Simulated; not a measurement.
# CuBr, r2SCAN: a self-consistent calculation at fixed positions

Program: an electronic-structure code (development build), plane waves with its own PAW datasets. The cell matches entry 9008841 of the Crystallography Open Database, at 1.013 times its volume per atom.

## Input

Lengths are in Å, energies in eV and positions fractional. Keys for the starting density, mixing and convergence are left out.

```yaml
crystal:
  lattice:
    - [0.0, 2.8572457, 2.8572457]
    - [2.8572457, 0.0, 2.8572457]
    - [2.8572457, 2.8572457, 0.0]
  atoms:
    - { symbol: Cu, position: [0.0, 0.0, 0.0] }
    - { symbol: Br, position: [0.25, 0.25, 0.25] }
kpoints:
  mp_grid: { grid: [6, 6, 6], shift: [0.0, 0.0, 0.0] }
magnetization:
  spin_polarized: false
scf:
  occupations: { method: tetrahedron }
  lower_state_search: "off"
hamiltonian:
  pseudopotentials: { kind: paw }
  xc: r2scan
basis:
  ecutwfc: 500
```

## Result

- Free energy: -9424.7493 eV per cell, -4712.3746 eV per atom (its zero depends on the PAW datasets)
- Valence electrons: 26
- k-points at the start of the run: 16
- Spin: not polarised

Electrons near each atom are the smooth valence density's integral over a sphere (radii in Å: Cu 1.40, Br 1.40). The spheres may overlap, only waves up to 11 Å⁻¹ are summed, and the values aren't ionic charges.

| Atom | Electrons |
|---|---|
| Cu 1 | 18.45 |
| Br 2 | 6.18 |

Long-wave Fourier components of the smooth valence density, as its integral over the cell times exp(-iG·r), in electrons:

| h k l | d, Å | Re | Im |
|---|---|---|---|
| 0 0 1 | 3.299 | 15.2 | -3.33 |
| 0 1 0 | 3.299 | 15.2 | -3.33 |
| 1 0 0 | 3.299 | 15.2 | -3.33 |
| 1 1 1 | 3.299 | 15.2 | 3.33 |
| 0 1 1 | 2.857 | 11.7 | 0.00 |
| 1 0 1 | 2.857 | 11.7 | 0.00 |
| 1 1 0 | 2.857 | 11.7 | 0.00 |
| 0 1 -1 | 2.020 | 12.4 | 0.00 |
| 1 0 -1 | 2.020 | 12.4 | 0.00 |
| 1 1 2 | 2.020 | 12.4 | 0.00 |
| 1 2 1 | 2.020 | 12.4 | 0.00 |
| 1 -1 0 | 2.020 | 12.4 | 0.00 |
| 2 1 1 | 2.020 | 12.4 | 0.00 |
| 0 1 2 | 1.723 | 10.1 | 0.19 |

This state isn't known to be the ground state.
